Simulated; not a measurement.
# Bi2Mn4Au8, a composed functional: a self-consistent calculation at fixed positions

Program: an electronic-structure code (development build), plane waves with its own PAW datasets. The cell is a known structure type with other elements put in, at an estimated volume. It was generated, and needn't be a real material.

## Input

Lengths are in Å, energies in eV and positions fractional. Keys for the starting density, mixing and convergence are left out.

```yaml
crystal:
  lattice:
    - [0.0, 5.357752, 5.357752]
    - [5.357752, 0.0, 5.357752]
    - [5.357752, 5.357752, 0.0]
  atoms:
    - { symbol: Bi, position: [0.125, 0.125, 0.125] }
    - { symbol: Bi, position: [0.875, 0.875, 0.875] }
    - { symbol: Mn, position: [0.5, 0.5, 0.5] }
    - { symbol: Mn, position: [0.0, 0.5, 0.5] }
    - { symbol: Mn, position: [0.5, 0.5, 0.0] }
    - { symbol: Mn, position: [0.5, 0.0, 0.5] }
    - { symbol: Au, position: [0.2611, 0.2611, 0.2611] }
    - { symbol: Au, position: [0.2833, 0.7389, 0.7389] }
    - { symbol: Au, position: [0.2611, 0.2611, 0.7167] }
    - { symbol: Au, position: [0.7389, 0.2833, 0.7389] }
    - { symbol: Au, position: [0.7167, 0.2611, 0.2611] }
    - { symbol: Au, position: [0.7389, 0.7389, 0.7389] }
    - { symbol: Au, position: [0.2611, 0.7167, 0.2611] }
    - { symbol: Au, position: [0.7389, 0.7389, 0.2833] }
kpoints:
  mp_grid: { grid: [3, 3, 3], shift: [0.0, 0.0, 0.0] }
magnetization:
  spin_polarized: false
scf:
  occupations: { method: gaussian, width: 0.0605 }
  lower_state_search: "off"
hamiltonian:
  pseudopotentials: { kind: paw }
  xc: { exchange: { b88: 0.3, pbe: 0.7 }, correlation: lda }
basis:
  ecutwfc: 420
```

## Result

- Free energy: -146750.6518 eV per cell, -10482.1894 eV per atom (its zero depends on the PAW datasets)
- Energy extrapolated to zero smearing: -146750.6267 eV per cell
- Valence electrons: 242
- k-points at the start of the run: 4
- Spin: not polarised

Electrons near each atom are the smooth valence density's integral over a sphere (radii in Å: Bi 1.40, Mn 1.40, Au 1.40). The spheres may overlap, only waves up to 11 Å⁻¹ are summed, and the values aren't ionic charges.

| Atom | Electrons |
|---|---|
| Bi 1 | 13.22 |
| Bi 2 | 13.22 |
| Mn 3 | 14.51 |
| Mn 4 | 14.51 |
| Mn 5 | 14.51 |
| Mn 6 | 14.51 |
| Au 7 | 18.00 |
| Au 8 | 18.00 |
| Au 9 | 18.00 |
| Au 10 | 18.00 |
| Au 11 | 18.00 |
| Au 12 | 18.00 |
| Au 13 | 18.00 |
| Au 14 | 18.00 |

Long-wave Fourier components of the smooth valence density, as its integral over the cell times exp(-iG·r), in electrons:

| h k l | d, Å | Re | Im |
|---|---|---|---|
| 0 0 1 | 6.187 | -23.4 | 0.00 |
| 0 1 0 | 6.187 | -23.4 | 0.00 |
| 1 0 0 | 6.187 | -23.4 | 0.00 |
| 1 1 1 | 6.187 | 23.4 | 0.00 |
| 0 1 -1 | 3.788 | 21.6 | 0.00 |
| 1 0 -1 | 3.788 | 21.6 | 0.00 |
| 1 1 2 | 3.788 | -21.6 | 0.00 |
| 1 2 1 | 3.788 | -21.6 | 0.00 |
| 1 -1 0 | 3.788 | 21.6 | 0.00 |
| 2 1 1 | 3.788 | -21.6 | 0.00 |
| 0 1 2 | 3.231 | -30.2 | 0.00 |
| 0 2 1 | 3.231 | -30.2 | 0.00 |
| 1 0 2 | 3.231 | -30.2 | 0.00 |
| 1 1 -1 | 3.231 | 30.2 | 0.00 |

This state isn't known to be the ground state.
